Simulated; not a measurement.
# Tl4Pt2, PBE with spin-orbit coupling: a self-consistent calculation at fixed positions

Program: an electronic-structure code (development build), plane waves with its own PAW datasets. The cell is a known structure type with other elements put in, at an estimated volume. It was generated, and needn't be a real material.

## Input

Lengths are in Å, energies in eV and positions fractional. Keys for the starting density, mixing and convergence are left out.

```yaml
crystal:
  lattice:
    - [4.159598, 0.0, 0.0]
    - [0.0, 4.159598, 0.0]
    - [0.0, 0.0, 8.519418]
  atoms:
    - { symbol: Tl, position: [0.0, 0.5, 0.33] }
    - { symbol: Tl, position: [0.5, 0.0, 0.67] }
    - { symbol: Tl, position: [0.0, 0.0, 0.0] }
    - { symbol: Tl, position: [0.5, 0.5, 0.0] }
    - { symbol: Pt, position: [0.0, 0.5, 0.735] }
    - { symbol: Pt, position: [0.5, 0.0, 0.265] }
kpoints:
  mp_grid: { grid: [4, 4, 2], shift: [0.0, 0.0, 0.0] }
magnetization:
  noncollinear: true
  spin_orbit: true
scf:
  occupations: { method: gaussian, width: 0.0557 }
hamiltonian:
  pseudopotentials: { kind: paw_fr }
  xc: pbe
basis:
  ecutwfc: 420
```

## Result

- Free energy: -71033.5978 eV per cell, -11838.9330 eV per atom (its zero depends on the PAW datasets)
- Energy extrapolated to zero smearing: -71033.5952 eV per cell
- Valence electrons: 88
- k-points at the start of the run: 12
- Spin: spinor wavefunctions, with every site's spin moment under 0.01 μB

Electrons near each atom are the smooth valence density's integral over a sphere (radii in Å: Tl 1.40, Pt 1.40). The spheres may overlap, only waves up to 11 Å⁻¹ are summed, and the values aren't ionic charges.

| Atom | Electrons |
|---|---|
| Tl 1 | 11.22 |
| Tl 2 | 11.22 |
| Tl 3 | 11.38 |
| Tl 4 | 11.38 |
| Pt 5 | 16.76 |
| Pt 6 | 16.76 |

Long-wave Fourier components of the smooth valence density, as its integral over the cell times exp(-iG·r), in electrons:

| h k l | d, Å | Re | Im |
|---|---|---|---|
| 0 0 1 | 8.519 | 9.05 | 0.00 |
| 0 0 2 | 4.260 | -18.7 | 0.00 |
| 0 1 1 | 3.738 | 0.00 | -10.9 |
| 0 1 -1 | 3.738 | 0.00 | 10.9 |
| 1 0 1 | 3.738 | 0.00 | 10.9 |
| 1 0 -1 | 3.738 | 0.00 | -10.9 |
| 0 1 2 | 2.976 | 0.00 | -7.59 |
| 0 1 -2 | 2.976 | 0.00 | 7.59 |
| 1 0 2 | 2.976 | 0.00 | 7.59 |
| 1 0 -2 | 2.976 | 0.00 | -7.59 |
| 1 1 0 | 2.941 | -21.2 | 0.00 |
| 1 -1 0 | 2.941 | -21.2 | 0.00 |
| 0 0 3 | 2.840 | 31.6 | 0.00 |
| 1 1 1 | 2.780 | 20.6 | 0.00 |

This state isn't known to be the ground state.
